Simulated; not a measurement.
# Sr4H4I4, PBE: a self-consistent calculation at fixed positions

Program: an electronic-structure code (development build), plane waves with its own PAW datasets. The cell is strained, with displaced atoms. It was generated, and needn't be a real material.

## Input

Lengths are in Å, energies in eV and positions fractional. Keys for the starting density, mixing and convergence are left out.

```yaml
crystal:
  lattice:
    - [8.551786, 0.032069, -0.10273]
    - [0.016035, 4.375803, 0.015621]
    - [-0.099299, 0.030198, 8.777007]
  atoms:
    - { symbol: Sr, position: [0.003098, 0.489435, 0.205369] }
    - { symbol: Sr, position: [0.492649, 0.497329, 0.199616] }
    - { symbol: Sr, position: [0.255144, 0.005208, 0.798945] }
    - { symbol: Sr, position: [0.753865, 0.996643, 0.787182] }
    - { symbol: H, position: [0.987271, 0.99822, 0.997989] }
    - { symbol: H, position: [0.48779, 0.019368, 0.000252] }
    - { symbol: H, position: [0.261148, 0.503761, 0.005827] }
    - { symbol: H, position: [0.752089, 0.499286, 0.996887] }
    - { symbol: I, position: [0.997284, 0.483069, 0.691907] }
    - { symbol: I, position: [0.493993, 0.508169, 0.690985] }
    - { symbol: I, position: [0.249977, 0.999631, 0.30145] }
    - { symbol: I, position: [0.754414, 0.014489, 0.301898] }
kpoints:
  mp_grid: { grid: [2, 4, 2], shift: [0.5, 0.0, 0.0] }
magnetization:
  spin_polarized: false
scf:
  occupations: { method: fermi_dirac }
  lower_state_search: "off"
hamiltonian:
  pseudopotentials: { kind: paw }
  xc: pbe
basis:
  ecutwfc: 420
```

## Result

- Free energy: -44303.4283 eV per cell, -3691.9524 eV per atom (its zero depends on the PAW datasets)
- Energy extrapolated to zero smearing: -44303.4283 eV per cell
- Valence electrons: 112
- k-points at the start of the run: 8
- Spin: not polarised

Electrons near each atom are the smooth valence density's integral over a sphere (radii in Å: Sr 1.40, H 0.66, I 1.40). The spheres may overlap, only waves up to 11 Å⁻¹ are summed, and the values aren't ionic charges.

| Atom | Electrons |
|---|---|
| Sr 1 | 8.01 |
| Sr 2 | 8.01 |
| Sr 3 | 8.00 |
| Sr 4 | 8.00 |
| H 5 | 0.59 |
| H 6 | 0.60 |
| H 7 | 0.60 |
| H 8 | 0.59 |
| I 9 | 15.20 |
| I 10 | 15.20 |
| I 11 | 15.22 |
| I 12 | 15.20 |

Long-wave Fourier components of the smooth valence density, as its integral over the cell times exp(-iG·r), in electrons:

| h k l | d, Å | Re | Im |
|---|---|---|---|
| 0 0 1 | 8.775 | -7.32 | -0.35 |
| 1 0 0 | 8.550 | 0.33 | -0.88 |
| 1 0 -1 | 6.197 | 0.02 | -0.15 |
| 1 0 1 | 6.053 | -0.85 | -1.10 |
| 0 0 2 | 4.388 | -58.0 | -2.37 |
| 0 1 0 | 4.376 | 0.04 | -2.60 |
| 2 0 0 | 4.275 | -0.05 | 3.70 |
| 1 0 -2 | 3.941 | -0.84 | -0.55 |
| 0 1 1 | 3.927 | -0.17 | -23.0 |
| 1 1 0 | 3.907 | 1.29 | -1.55 |
| 0 1 -1 | 3.905 | 1.47 | 23.6 |
| 1 -1 0 | 3.883 | -0.47 | 2.72 |
| 2 0 -1 | 3.879 | 0.29 | -23.3 |
| 1 0 2 | 3.867 | -0.47 | 0.76 |

This state isn't known to be the ground state.
